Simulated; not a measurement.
# Ge2Li2Al2, PBEsol: a self-consistent calculation at fixed positions

Program: an electronic-structure code (development build), plane waves with its own PAW datasets. The cell is a slab in vacuum. It was generated, and needn't be a real material.

## Input

Lengths are in Å, energies in eV and positions fractional. Keys for the starting density, mixing and convergence are left out.

```yaml
crystal:
  lattice:
    - [5.946852, 0.0, 0.0]
    - [0.042667, -4.250542, 0.0]
    - [0.0, 0.0, 19.29076973]
  atoms:
    - { symbol: Ge, position: [0.752976, 0.209417, 0.44587559] }
    - { symbol: Ge, position: [0.256861, 0.786248, 0.55937476] }
    - { symbol: Li, position: [0.997087, 0.707979, 0.44781568] }
    - { symbol: Li, position: [0.520906, 0.238486, 0.55766028] }
    - { symbol: Al, position: [0.490267, 0.72737, 0.44062524] }
    - { symbol: Al, position: [0.992826, 0.270159, 0.55683252] }
kpoints:
  mp_grid: { grid: [3, 4, 1], shift: [0.0, 0.0, 0.0] }
magnetization:
  spin_polarized: false
scf:
  occupations: { method: fermi_dirac }
  lower_state_search: "off"
hamiltonian:
  pseudopotentials: { kind: paw }
  xc: pbesol
efield:
  axis: 3
  dipole_correction: true
basis:
  ecutwfc: 420
```

## Result

- Free energy: -9960.4022 eV per cell, -1660.0670 eV per atom (its zero depends on the PAW datasets)
- Energy extrapolated to zero smearing: -9960.3695 eV per cell
- Valence electrons: 40
- k-points at the start of the run: 7
- Spin: not polarised

Electrons near each atom are the smooth valence density's integral over a sphere (radii in Å: Ge 1.40, Li 1.40, Al 1.40). The spheres may overlap, only waves up to 11 Å⁻¹ are summed, and the values aren't ionic charges.

| Atom | Electrons |
|---|---|
| Ge 1 | 12.95 |
| Ge 2 | 12.89 |
| Li 3 | 2.76 |
| Li 4 | 2.73 |
| Al 5 | 1.86 |
| Al 6 | 1.92 |

Long-wave Fourier components of the smooth valence density, as the integral over the cell of the density times exp(-iG·r), in electrons:

| h k l | d, Å | Re | Im |
|---|---|---|---|
| 0 0 1 | 19.291 | -36.9 | 0.48 |
| 0 0 2 | 9.645 | 28.4 | -0.75 |
| 0 0 3 | 6.430 | -16.9 | 0.69 |
| 1 0 0 | 5.947 | -0.26 | 0.36 |
| 1 0 1 | 5.683 | 8.77 | -1.08 |
| 1 0 -1 | 5.683 | -8.38 | 0.12 |
| 1 0 2 | 5.062 | -15.6 | 2.09 |
| 1 0 -2 | 5.062 | 15.5 | -0.52 |
| 0 0 4 | 4.823 | 4.91 | -0.27 |
| 1 0 3 | 4.366 | 19.7 | -3.25 |
| 1 0 -3 | 4.366 | -20.0 | 0.92 |
| 0 1 0 | 4.250 | 4.74 | -0.01 |
| 0 1 1 | 4.151 | -9.96 | 0.34 |
| 0 1 -1 | 4.151 | 1.15 | -0.10 |

This state isn't known to be the ground state.
